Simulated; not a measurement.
# S6La6B2C2, r2SCAN: a self-consistent calculation at fixed positions

Program: an electronic-structure code (development build), plane waves with its own PAW datasets. The cell is a known structure type with other elements put in, at an estimated volume, with no exact symmetry. It was generated, and needn't be a real material.

## Input

Lengths are in Å, energies in eV and positions fractional. Keys for the starting density, mixing and convergence are left out.

```yaml
crystal:
  lattice:
    - [7.7322161, 0.06355683, 0.02373716]
    - [0.0300775, 3.99138048, 0.00645744]
    - [-1.97205655, 0.00203202, 10.61814159]
  atoms:
    - { symbol: S, position: [0.653548, 0.683835, 0.616878] }
    - { symbol: S, position: [0.326943, 0.198183, 0.409085] }
    - { symbol: La, position: [0.278255, 0.717795, 0.586662] }
    - { symbol: La, position: [0.698144, 0.212322, 0.398157] }
    - { symbol: S, position: [0.097925, 0.232354, 0.129347] }
    - { symbol: S, position: [0.909979, 0.780865, 0.892794] }
    - { symbol: La, position: [0.597647, 0.294297, 0.781209] }
    - { symbol: La, position: [0.399235, 0.77557, 0.180828] }
    - { symbol: S, position: [0.022926, 0.277427, 0.62585] }
    - { symbol: S, position: [0.947277, 0.811508, 0.368751] }
    - { symbol: La, position: [0.20995, 0.231386, 0.905425] }
    - { symbol: La, position: [0.781367, 0.749003, 0.115835] }
    - { symbol: B, position: [0.538376, 0.246045, 0.026356] }
    - { symbol: B, position: [0.465581, 0.740772, 0.955347] }
    - { symbol: C, position: [0.392927, 0.743467, 0.828371] }
    - { symbol: C, position: [0.597186, 0.272392, 0.182983] }
kpoints:
  mp_grid: { grid: [3, 5, 2], shift: [0.0, 0.0, 0.0] }
magnetization:
  spin_polarized: false
scf:
  occupations: { method: fermi_dirac }
  lower_state_search: "off"
hamiltonian:
  pseudopotentials: { kind: paw }
  xc: r2scan
basis:
  ecutwfc: 500
```

## Result

- Free energy: -43857.6477 eV per cell, -2741.1030 eV per atom (its zero depends on the PAW datasets)
- Energy extrapolated to zero smearing: -43857.5583 eV per cell
- Valence electrons: 116
- k-points at the start of the run: 16
- Spin: not polarised

Electrons near each atom are the smooth valence density's integral over a sphere (radii in Å: S 1.32, La 1.40, B 1.15, C 1.06). The spheres may overlap, only waves up to 11 Å⁻¹ are summed, and the values aren't ionic charges.

| Atom | Electrons |
|---|---|
| S 1 | 5.51 |
| S 2 | 5.36 |
| La 3 | 8.26 |
| La 4 | 8.37 |
| S 5 | 5.37 |
| S 6 | 5.33 |
| La 7 | 8.37 |
| La 8 | 8.35 |
| S 9 | 5.28 |
| S 10 | 5.40 |
| La 11 | 8.30 |
| La 12 | 8.33 |
| B 13 | 2.92 |
| B 14 | 3.48 |
| C 15 | 4.13 |
| C 16 | 3.97 |

Long-wave Fourier components of the smooth valence density, as its integral over the cell times exp(-iG·r), in electrons:

| h k l | d, Å | Re | Im |
|---|---|---|---|
| 0 0 1 | 10.624 | 5.70 | -0.87 |
| 1 0 0 | 7.606 | -12.6 | -0.04 |
| 1 0 -1 | 6.788 | -8.57 | -0.31 |
| 1 0 1 | 5.717 | 4.59 | -1.59 |
| 0 0 2 | 5.312 | 0.22 | -2.59 |
| 1 0 -2 | 4.776 | 7.22 | -6.05 |
| 1 0 2 | 4.029 | 6.18 | -3.14 |
| 0 1 0 | 3.991 | 1.20 | -0.18 |
| 2 0 -1 | 3.804 | -0.60 | -0.41 |
| 2 0 0 | 3.803 | -5.10 | -1.25 |
| 0 1 1 | 3.740 | 1.27 | -4.35 |
| 0 1 -1 | 3.732 | 0.10 | 7.65 |
| 1 1 0 | 3.558 | 1.69 | -1.39 |
| 0 0 3 | 3.541 | -9.08 | -0.23 |

This state isn't known to be the ground state.
